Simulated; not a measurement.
# Mn2Sm4S8, PBEsol +U: a self-consistent calculation at fixed positions

Program: an electronic-structure code (development build), plane waves with its own PAW datasets. The cell is a known structure type with other elements put in, at an estimated volume. It was generated, and needn't be a real material.

## Input

Lengths are in Å, energies in eV and positions fractional. Keys for the starting density, mixing and convergence are left out.

```yaml
crystal:
  lattice:
    - [0.0, 5.60440813, 5.60440813]
    - [5.60440813, 0.0, 5.60440813]
    - [5.60440813, 5.60440813, 0.0]
  atoms:
    - { symbol: Mn, position: [0.0, 0.0, 0.0] }
    - { symbol: Mn, position: [0.25, 0.25, 0.25] }
    - { symbol: Sm, position: [0.625, 0.625, 0.625] }
    - { symbol: Sm, position: [0.125, 0.625, 0.625] }
    - { symbol: Sm, position: [0.625, 0.625, 0.125] }
    - { symbol: Sm, position: [0.625, 0.125, 0.625] }
    - { symbol: S, position: [0.373, 0.373, 0.373] }
    - { symbol: S, position: [0.369, 0.877, 0.877] }
    - { symbol: S, position: [0.373, 0.373, 0.881] }
    - { symbol: S, position: [0.877, 0.369, 0.877] }
    - { symbol: S, position: [0.881, 0.373, 0.373] }
    - { symbol: S, position: [0.877, 0.877, 0.877] }
    - { symbol: S, position: [0.373, 0.881, 0.373] }
    - { symbol: S, position: [0.877, 0.877, 0.369] }
kpoints:
  mp_grid: { grid: [3, 3, 3], shift: [0.0, 0.0, 0.0] }
magnetization:
  spin_polarized: false
scf:
  occupations: { method: fermi_dirac, width: 0.0123 }
hamiltonian:
  pseudopotentials: { kind: paw }
  xc: pbesol
  hubbard:
    projectors: all-electron-ortho-atomic
    sites:
      - { species: Mn, l: d, u: 3.11, j: 0.41 }
      - { species: Sm, l: f, u: 6.83, j: 0.41 }
basis:
  ecutwfc: 420
```

## Result

- Free energy: -47381.8557 eV per cell, -3384.4183 eV per atom (its zero depends on the PAW datasets)
- Energy extrapolated to zero smearing: -47381.8539 eV per cell
- Valence electrons: 142
- k-points at the start of the run: 14 (the crystal's symmetry wasn't imposed)
- Spin: not polarised

Electrons near each atom are the smooth valence density's integral over a sphere (radii in Å: Mn 1.40, Sm 1.40, S 1.32). The spheres may overlap, only waves up to 11 Å⁻¹ are summed, and the values aren't ionic charges.

| Atom | Electrons |
|---|---|
| Mn 1 | 14.19 |
| Mn 2 | 14.19 |
| Sm 3 | 13.79 |
| Sm 4 | 13.79 |
| Sm 5 | 13.79 |
| Sm 6 | 13.79 |
| S 7 | 5.32 |
| S 8 | 5.32 |
| S 9 | 5.32 |
| S 10 | 5.32 |
| S 11 | 5.32 |
| S 12 | 5.32 |
| S 13 | 5.32 |
| S 14 | 5.32 |

Eigenvalues of the Hubbard occupation matrices (for one spin):

- Mn 1 3d: 0.28 0.28 0.28 0.97 0.97
- Mn 2 3d: 0.28 0.28 0.28 0.97 0.97
- Sm 3 4f: 0.00 0.00 0.01 0.01 0.89 0.98 0.98
- Sm 4 4f: 0.00 0.00 0.01 0.01 0.89 0.98 0.98
- Sm 5 4f: 0.00 0.00 0.01 0.01 0.89 0.98 0.98
- Sm 6 4f: 0.00 0.00 0.01 0.01 0.89 0.98 0.98

Long-wave Fourier components of the smooth valence density, as its integral over the cell times exp(-iG·r), in electrons:

| h k l | d, Å | Re | Im |
|---|---|---|---|
| 0 1 0 | 6.471 | -5.05 | 5.05 |
| 1 0 0 | 6.471 | -5.05 | 5.05 |
| 1 1 1 | 6.471 | -5.05 | -5.05 |
| 0 0 1 | 6.471 | -5.05 | 5.05 |
| 1 -1 0 | 3.963 | 23.4 | 0.00 |
| 0 1 -1 | 3.963 | 23.4 | 0.00 |
| 1 0 -1 | 3.963 | 23.4 | 0.00 |
| 1 2 1 | 3.963 | 23.4 | 0.00 |
| 2 1 1 | 3.963 | 23.4 | 0.00 |
| 1 1 2 | 3.963 | 23.4 | 0.00 |
| 0 2 1 | 3.380 | 24.8 | 24.8 |
| 1 -1 1 | 3.380 | 24.8 | -24.8 |
| 1 -1 -1 | 3.380 | 24.8 | 24.8 |
| 2 0 1 | 3.380 | 24.8 | 24.8 |

This state isn't known to be the ground state.
